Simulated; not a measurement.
# CsNd, PBE: a self-consistent calculation at fixed positions

Program: an electronic-structure code (development build), plane waves with its own PAW datasets. The cell is a known structure type with other elements put in, then strained and with its atoms displaced. It was generated, and needn't be a real material.

## Input

Lengths are in Å, energies in eV and positions fractional. Keys for the starting density, mixing and convergence are left out.

```yaml
crystal:
  lattice:
    - [4.125816, -0.001143, -0.000484]
    - [-0.001143, 4.125013, 0.003202]
    - [-0.000484, 0.003202, 4.12244]
  atoms:
    - { symbol: Cs, position: [0.620747, 0.532935, 0.464746], spin: 0.0 }
    - { symbol: Nd, position: [0.114173, 0.018149, 0.970184], spin: 3.0 }
kpoints:
  mp_grid: { grid: [4, 4, 5], shift: [0.5, 0.5, 0.5] }
magnetization:
  spin_polarized: true
scf:
  occupations: { method: fermi_dirac }
hamiltonian:
  pseudopotentials: { kind: paw }
  xc: pbe
basis:
  ecutwfc: 420
```

## Result

- Free energy: -12999.6637 eV per cell, -6499.8319 eV per atom (its zero depends on the PAW datasets)
- Energy extrapolated to zero smearing: -12999.5617 eV per cell
- Valence electrons: 23
- k-points at the start of the run: 40
- Spin: collinear
- Total spin moment of the cell: about 4.7 μB

Electrons near each atom are the smooth valence density's integral over a sphere (radii in Å: Cs 1.40, Nd 1.40). The spheres may overlap, only waves up to 11 Å⁻¹ are summed, and the values aren't ionic charges. The spin moments are the program's own, from other spheres that don't overlap.

| Atom | Electrons | Spin moment, μB |
|---|---|---|
| Cs 1 | 6.76 | 0.15 |
| Nd 2 | 11.67 | 3.87 |

Long-wave Fourier components of the smooth valence density, as its integral over the cell times exp(-iG·r), in electrons:

| h k l | d, Å | Re | Im |
|---|---|---|---|
| 1 0 0 | 4.126 | 3.35 | -2.66 |
| 0 1 0 | 4.125 | 4.31 | -0.05 |
| 0 0 1 | 4.122 | 4.25 | 0.64 |
| 0 1 1 | 2.918 | 9.09 | 0.51 |
| 1 -1 0 | 2.918 | 7.56 | -5.04 |
| 1 0 -1 | 2.917 | 5.46 | -7.27 |
| 1 1 0 | 2.916 | 5.83 | -6.93 |
| 1 0 1 | 2.916 | 7.84 | -4.62 |
| 0 1 -1 | 2.914 | 8.55 | -3.02 |
| 1 -1 -1 | 2.383 | 2.18 | -2.24 |
| 1 1 1 | 2.382 | 2.60 | -1.76 |
| 1 -1 1 | 2.380 | 2.81 | -1.39 |
| 1 1 -1 | 2.380 | 1.87 | -2.54 |
| 2 0 0 | 2.063 | 0.54 | -4.40 |

This state isn't known to be the ground state. An open f shell has many self-consistent states, and a run often ends in a higher one.
